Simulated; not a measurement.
# Al2Ag2Te4, r2SCAN: a self-consistent calculation at fixed positions

Program: an electronic-structure code (development build), plane waves with its own PAW datasets. The cell matches entry 1509169 of the Crystallography Open Database, at 1.047 times its volume per atom.

## Input

Lengths are in Å, energies in eV and positions fractional. Keys for the starting density, mixing and convergence are left out.

```yaml
crystal:
  lattice:
    - [-3.19635908, 3.19635908, 6.0058653]
    - [3.19635908, -3.19635908, 6.0058653]
    - [3.19635908, 3.19635908, -6.0058653]
  atoms:
    - { symbol: Al, position: [0.5, 0.5, 0.0] }
    - { symbol: Al, position: [0.25, 0.75, 0.5] }
    - { symbol: Ag, position: [0.0, 0.0, 0.0] }
    - { symbol: Ag, position: [0.75, 0.25, 0.5] }
    - { symbol: Te, position: [0.375, 0.385, 0.51] }
    - { symbol: Te, position: [0.615, 0.125, 0.99] }
    - { symbol: Te, position: [0.875, 0.865, 0.49] }
    - { symbol: Te, position: [0.135, 0.625, 0.01] }
kpoints:
  mp_grid: { grid: [3, 3, 4], shift: [0.5, 0.5, 0.5] }
magnetization:
  spin_polarized: false
scf:
  occupations: { method: fermi_dirac }
  lower_state_search: "off"
hamiltonian:
  pseudopotentials: { kind: paw }
  xc: r2scan
basis:
  ecutwfc: 500
```

## Result

- Free energy: -44271.4192 eV per cell, -5533.9274 eV per atom (its zero depends on the PAW datasets)
- Energy extrapolated to zero smearing: -44271.4192 eV per cell
- Valence electrons: 108
- k-points at the start of the run: 12
- Spin: not polarised

Electrons near each atom are the smooth valence density's integral over a sphere (radii in Å: Al 1.40, Ag 1.40, Te 1.40). The spheres may overlap, only waves up to 11 Å⁻¹ are summed, and the values aren't ionic charges.

| Atom | Electrons |
|---|---|
| Al 1 | 1.95 |
| Al 2 | 1.95 |
| Ag 3 | 18.10 |
| Ag 4 | 18.10 |
| Te 5 | 14.21 |
| Te 6 | 14.21 |
| Te 7 | 14.21 |
| Te 8 | 14.21 |

Long-wave Fourier components of the smooth valence density, as its integral over the cell times exp(-iG·r), in electrons:

| h k l | d, Å | Re | Im |
|---|---|---|---|
| 0 1 0 | 5.643 | 13.8 | -13.8 |
| 0 1 -1 | 5.643 | 13.8 | 13.8 |
| 1 0 0 | 5.643 | 13.8 | 13.8 |
| 1 0 -1 | 5.643 | 13.8 | -13.8 |
| 2 0 -1 | 3.612 | 30.0 | -43.3 |
| 0 2 -1 | 3.612 | 30.0 | -43.3 |
| 1 1 -2 | 3.612 | 30.0 | 43.3 |
| 1 1 0 | 3.612 | 30.0 | 43.3 |
| 2 1 -2 | 3.393 | 14.0 | 14.0 |
| 1 2 -2 | 3.393 | 14.0 | -14.0 |
| 1 2 -1 | 3.393 | 14.0 | 14.0 |
| 2 1 -1 | 3.393 | 14.0 | -14.0 |
| 1 -1 -1 | 3.196 | -11.9 | 0.00 |
| 1 -1 1 | 3.196 | -11.9 | 0.00 |

This state isn't known to be the ground state.
